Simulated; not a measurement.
# Au2I6Cs2, PBE with spin-orbit coupling: a self-consistent calculation at fixed positions

Program: an electronic-structure code (development build), plane waves with its own PAW datasets. The cell matches entry 2006239 of the Crystallography Open Database, at 0.993 times its volume per atom.

## Input

Lengths are in Å, energies in eV and positions fractional. Keys for the starting density, mixing and convergence are left out.

```yaml
crystal:
  lattice:
    - [0.0, 8.264145, 0.0]
    - [8.264145, 0.0, 0.0]
    - [4.132073, 4.132073, -6.031509]
  atoms:
    - { symbol: Au, position: [0.0, 0.0, 0.0] }
    - { symbol: Au, position: [0.5, 0.5, 0.0] }
    - { symbol: I, position: [0.2258, 0.2258, 0.0] }
    - { symbol: I, position: [0.2258, 0.7742, 0.0] }
    - { symbol: I, position: [0.7742, 0.7742, 0.0] }
    - { symbol: I, position: [0.7742, 0.2258, 0.0] }
    - { symbol: I, position: [0.7139, 0.7139, 0.5722] }
    - { symbol: I, position: [0.2861, 0.2861, 0.4278] }
    - { symbol: Cs, position: [0.75, 0.25, 0.5] }
    - { symbol: Cs, position: [0.25, 0.75, 0.5] }
kpoints:
  mp_grid: { grid: [3, 3, 3], shift: [0.0, 0.0, 0.0] }
magnetization:
  noncollinear: true
  spin_orbit: true
scf:
  occupations: { method: methfessel_paxton, width: 0.2638 }
hamiltonian:
  pseudopotentials: { kind: paw_fr }
  xc: pbe
basis:
  ecutwfc: 420
```

## Result

- Free energy: -82826.4779 eV per cell, -8282.6478 eV per atom (its zero depends on the PAW datasets)
- Energy extrapolated to zero smearing: -82826.4807 eV per cell
- Valence electrons: 158
- k-points at the start of the run: 6
- Spin: spinor wavefunctions, with every site's spin moment under 0.01 μB

Electrons near each atom are the smooth valence density's integral over a sphere (radii in Å: Au 1.40, I 1.40, Cs 1.40). The spheres may overlap, only waves up to 11 Å⁻¹ are summed, and the values aren't ionic charges.

| Atom | Electrons |
|---|---|
| Au 1 | 17.91 |
| Au 2 | 17.83 |
| I 3 | 15.10 |
| I 4 | 15.10 |
| I 5 | 15.10 |
| I 6 | 15.10 |
| I 7 | 15.13 |
| I 8 | 15.13 |
| Cs 9 | 6.67 |
| Cs 10 | 6.67 |

Long-wave Fourier components of the smooth valence density, as its integral over the cell times exp(-iG·r), in electrons:

| h k l | d, Å | Re | Im |
|---|---|---|---|
| 0 1 1 | 6.818 | 2.32 | 0.00 |
| 1 0 1 | 6.818 | 2.32 | 0.00 |
| 0 1 0 | 6.818 | 2.32 | 0.00 |
| 1 0 0 | 6.818 | 2.32 | 0.00 |
| 0 0 1 | 6.032 | 52.5 | 0.00 |
| 1 1 1 | 5.844 | 50.6 | 0.00 |
| 1 -1 0 | 5.844 | 50.6 | 0.00 |
| 1 1 2 | 4.197 | 17.1 | 0.00 |
| 1 1 0 | 4.197 | 17.1 | 0.00 |
| 1 -1 1 | 4.197 | 17.1 | 0.00 |
| 1 -1 -1 | 4.197 | 17.1 | 0.00 |
| 0 2 1 | 4.132 | 15.5 | 0.00 |
| 2 0 1 | 4.132 | 15.5 | 0.00 |
| 0 1 2 | 3.616 | 21.7 | 0.00 |

This state isn't known to be the ground state.
